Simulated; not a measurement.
# Ti2Cd6, PBE: a self-consistent calculation at fixed positions

Program: an electronic-structure code (development build), plane waves with its own PAW datasets. The cell is a known structure type with other elements put in, at an estimated volume. It was generated, and needn't be a real material.

## Input

Lengths are in Å, energies in eV and positions fractional. Keys for the starting density, mixing and convergence are left out.

```yaml
crystal:
  lattice:
    - [3.090397, 5.352724, 0.0]
    - [-3.090397, 5.352724, 0.0]
    - [0.0, 0.0, 4.738609]
  atoms:
    - { symbol: Ti, position: [0.3333, 0.3334, 0.25] }
    - { symbol: Ti, position: [0.6666, 0.6667, 0.75] }
    - { symbol: Cd, position: [0.833, 0.833, 0.25] }
    - { symbol: Cd, position: [0.167, 0.666, 0.75] }
    - { symbol: Cd, position: [0.334, 0.833, 0.25] }
    - { symbol: Cd, position: [0.167, 0.167, 0.75] }
    - { symbol: Cd, position: [0.833, 0.334, 0.25] }
    - { symbol: Cd, position: [0.666, 0.167, 0.75] }
kpoints:
  mp_grid: { grid: [4, 4, 4], shift: [0.0, 0.0, 0.5] }
magnetization:
  spin_polarized: false
scf:
  occupations: { method: fermi_dirac }
  lower_state_search: "off"
hamiltonian:
  pseudopotentials: { kind: paw }
  xc: pbe
basis:
  ecutwfc: 420
```

## Result

- Free energy: -54525.8393 eV per cell, -6815.7299 eV per atom (its zero depends on the PAW datasets)
- Energy extrapolated to zero smearing: -54525.7381 eV per cell
- Valence electrons: 144
- k-points at the start of the run: 14
- Spin: not polarised

Electrons near each atom are the smooth valence density's integral over a sphere (radii in Å: Ti 1.40, Cd 1.40). The spheres may overlap, only waves up to 11 Å⁻¹ are summed, and the values aren't ionic charges.

| Atom | Electrons |
|---|---|
| Ti 1 | 10.64 |
| Ti 2 | 10.64 |
| Cd 3 | 18.87 |
| Cd 4 | 18.86 |
| Cd 5 | 18.86 |
| Cd 6 | 18.87 |
| Cd 7 | 18.86 |
| Cd 8 | 18.86 |

Long-wave Fourier components of the smooth valence density, as its integral over the cell times exp(-iG·r), in electrons:

| h k l | d, Å | Re | Im |
|---|---|---|---|
| 0 1 0 | 5.353 | 7.12 | 0.00 |
| 1 0 0 | 5.353 | 7.12 | 0.00 |
| 1 1 0 | 5.353 | 7.13 | 0.00 |
| 0 1 1 | 3.548 | 11.7 | 0.00 |
| 0 1 -1 | 3.548 | -11.7 | 0.00 |
| 1 0 1 | 3.548 | 11.7 | 0.00 |
| 1 0 -1 | 3.548 | -11.7 | 0.00 |
| 1 1 1 | 3.548 | -11.7 | 0.00 |
| 1 1 -1 | 3.548 | 11.7 | 0.00 |
| 1 -1 0 | 3.090 | -12.8 | 0.01 |
| 1 2 0 | 3.090 | -12.8 | 0.00 |
| 2 1 0 | 3.090 | -12.8 | 0.00 |
| 0 2 0 | 2.676 | -43.6 | 0.00 |
| 2 0 0 | 2.676 | -43.6 | 0.00 |

This state isn't known to be the ground state.
